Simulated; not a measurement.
# K2FeCrF6, r2SCAN: a self-consistent calculation at fixed positions

Program: an electronic-structure code (development build), plane waves with its own PAW datasets. The cell is disordered. It was generated, and needn't be a real material.

## Input

Lengths are in Å, energies in eV and positions fractional. Keys for the starting density, mixing and convergence are left out.

```yaml
crystal:
  lattice:
    - [4.727073, 0.787804, 0.426117]
    - [0.449642, 5.009299, -0.066937]
    - [0.039866, 0.264388, 5.811782]
  atoms:
    - { symbol: K, position: [0.27752, 0.122489, 0.296521] }
    - { symbol: K, position: [0.608253, 0.785032, 0.758203] }
    - { symbol: Fe, position: [0.195132, 0.423771, 0.815634] }
    - { symbol: Cr, position: [0.860622, 0.710161, 0.221003] }
    - { symbol: F, position: [0.097266, 0.67106, 0.514156] }
    - { symbol: F, position: [0.560747, 0.261861, 0.594709] }
    - { symbol: F, position: [0.794918, 0.405352, 0.466164] }
    - { symbol: F, position: [0.875007, 0.336631, 0.051087] }
    - { symbol: F, position: [0.541677, 0.384127, 0.011079] }
    - { symbol: F, position: [0.435684, 0.536591, 0.451414] }
kpoints:
  mp_grid: { grid: [4, 4, 3], shift: [0.0, 0.0, 0.5] }
magnetization:
  spin_polarized: false
scf:
  occupations: { method: methfessel_paxton, width: 0.2422 }
  lower_state_search: "off"
hamiltonian:
  pseudopotentials: { kind: paw }
  xc: r2scan
basis:
  ecutwfc: 500
```

## Result

- Free energy: -15792.7414 eV per cell, -1579.2741 eV per atom (its zero depends on the PAW datasets)
- Energy extrapolated to zero smearing: -15792.7412 eV per cell
- Valence electrons: 90
- k-points at the start of the run: 26
- Spin: not polarised

Electrons near each atom are the smooth valence density's integral over a sphere (radii in Å: K 1.40, Fe 1.40, Cr 1.40, F 0.96). The spheres may overlap, only waves up to 11 Å⁻¹ are summed, and the values aren't ionic charges.

| Atom | Electrons |
|---|---|
| K 1 | 7.96 |
| K 2 | 7.97 |
| Fe 3 | 15.40 |
| Cr 4 | 12.95 |
| F 5 | 6.77 |
| F 6 | 6.87 |
| F 7 | 6.81 |
| F 8 | 6.77 |
| F 9 | 6.78 |
| F 10 | 6.84 |

Long-wave Fourier components of the smooth valence density, as its integral over the cell times exp(-iG·r), in electrons:

| h k l | d, Å | Re | Im |
|---|---|---|---|
| 0 0 1 | 5.787 | -5.59 | -0.15 |
| 0 1 0 | 4.870 | -31.9 | -5.89 |
| 1 0 0 | 4.636 | -0.85 | 1.95 |
| 1 1 0 | 3.871 | -10.8 | 9.56 |
| 1 0 1 | 3.804 | 14.9 | -6.58 |
| 0 1 1 | 3.740 | 6.07 | -12.9 |
| 0 1 -1 | 3.713 | -6.34 | 0.61 |
| 1 0 -1 | 3.457 | -5.73 | 10.3 |
| 1 1 1 | 3.356 | -16.3 | -3.86 |
| 1 1 -1 | 3.095 | 1.48 | -2.44 |
| 1 -1 0 | 3.007 | 3.32 | -7.24 |
| 0 0 2 | 2.893 | 0.94 | 3.67 |
| 1 -1 1 | 2.735 | -16.5 | 3.42 |
| 1 -1 -1 | 2.606 | 25.0 | 11.9 |

This state isn't known to be the ground state.
